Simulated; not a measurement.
# H2Cl2Gd2, HSE06: a self-consistent calculation at fixed positions

Program: an electronic-structure code (development build), plane waves with its own PAW datasets. The cell is a known structure type with other elements put in, at an estimated volume. It was generated, and needn't be a real material.

## Input

Lengths are in Å, energies in eV and positions fractional. Keys for the starting density, mixing and convergence are left out.

```yaml
crystal:
  lattice:
    - [1.904789, 3.299191, 0.0]
    - [-1.904789, 3.299191, 0.0]
    - [-1.904789, 1.099727, 9.318979]
  atoms:
    - { symbol: H, position: [0.198, 0.604, 0.594], spin: 0.0 }
    - { symbol: H, position: [0.802, 0.396, 0.406], spin: 0.0 }
    - { symbol: Cl, position: [0.3893, 0.2214, 0.1679], spin: 0.0 }
    - { symbol: Cl, position: [0.6107, 0.7786, 0.8321], spin: 0.0 }
    - { symbol: Gd, position: [0.11723, 0.76554, 0.35169], spin: 7.0 }
    - { symbol: Gd, position: [0.88277, 0.23446, 0.64831], spin: -7.0 }
kpoints:
  mp_grid: { grid: [6, 6, 2], shift: [0, 0, 0] }
magnetization:
  spin_polarized: true
scf:
  occupations: { method: gaussian, width: 0.045 }
hamiltonian:
  pseudopotentials: { kind: paw }
  xc: hse06
basis:
  ecutwfc: 420
```

## Result

- Free energy: -20870.9216 eV per cell, -3478.4869 eV per atom (its zero depends on the PAW datasets)
- Energy extrapolated to zero smearing: -20870.9211 eV per cell
- Valence electrons: 52
- k-points at the start of the run: 26
- Spin: collinear
- Total spin moment of the cell: about 0.0 μB

Electrons near each atom are the smooth valence density's integral over a sphere (radii in Å: H 0.66, Cl 1.28, Gd 1.40). The spheres may overlap, only waves up to 11 Å⁻¹ are summed, and the values aren't ionic charges. The spin moments are the program's own, from other spheres that don't overlap.

| Atom | Electrons | Spin moment, μB |
|---|---|---|
| H 1 | 0.70 | 0.00 |
| H 2 | 0.70 | 0.00 |
| Cl 3 | 6.27 | -0.01 |
| Cl 4 | 6.27 | 0.01 |
| Gd 5 | 15.67 | 6.92 |
| Gd 6 | 15.67 | -6.92 |

Long-wave Fourier components of the smooth valence density, as its integral over the cell times exp(-iG·r), in electrons:

| h k l | d, Å | Re | Im |
|---|---|---|---|
| 0 0 1 | 9.319 | -15.1 | 0.00 |
| 0 0 2 | 4.660 | -12.4 | 0.00 |
| 0 1 1 | 3.276 | 10.8 | 0.00 |
| 1 1 0 | 3.276 | 10.8 | 0.00 |
| 1 0 0 | 3.276 | 10.8 | 0.00 |
| 0 1 0 | 3.211 | 2.37 | 0.00 |
| 1 1 1 | 3.211 | 2.37 | 0.00 |
| 1 0 -1 | 3.211 | 2.37 | 0.00 |
| 0 0 3 | 3.106 | 13.0 | 0.00 |
| 0 1 2 | 2.983 | -26.3 | 0.00 |
| 1 0 1 | 2.983 | -26.3 | 0.00 |
| 1 1 -1 | 2.983 | -26.3 | 0.00 |
| 0 1 -1 | 2.841 | -9.45 | 0.00 |
| 1 0 -2 | 2.841 | -9.45 | 0.00 |

This state isn't known to be the ground state.
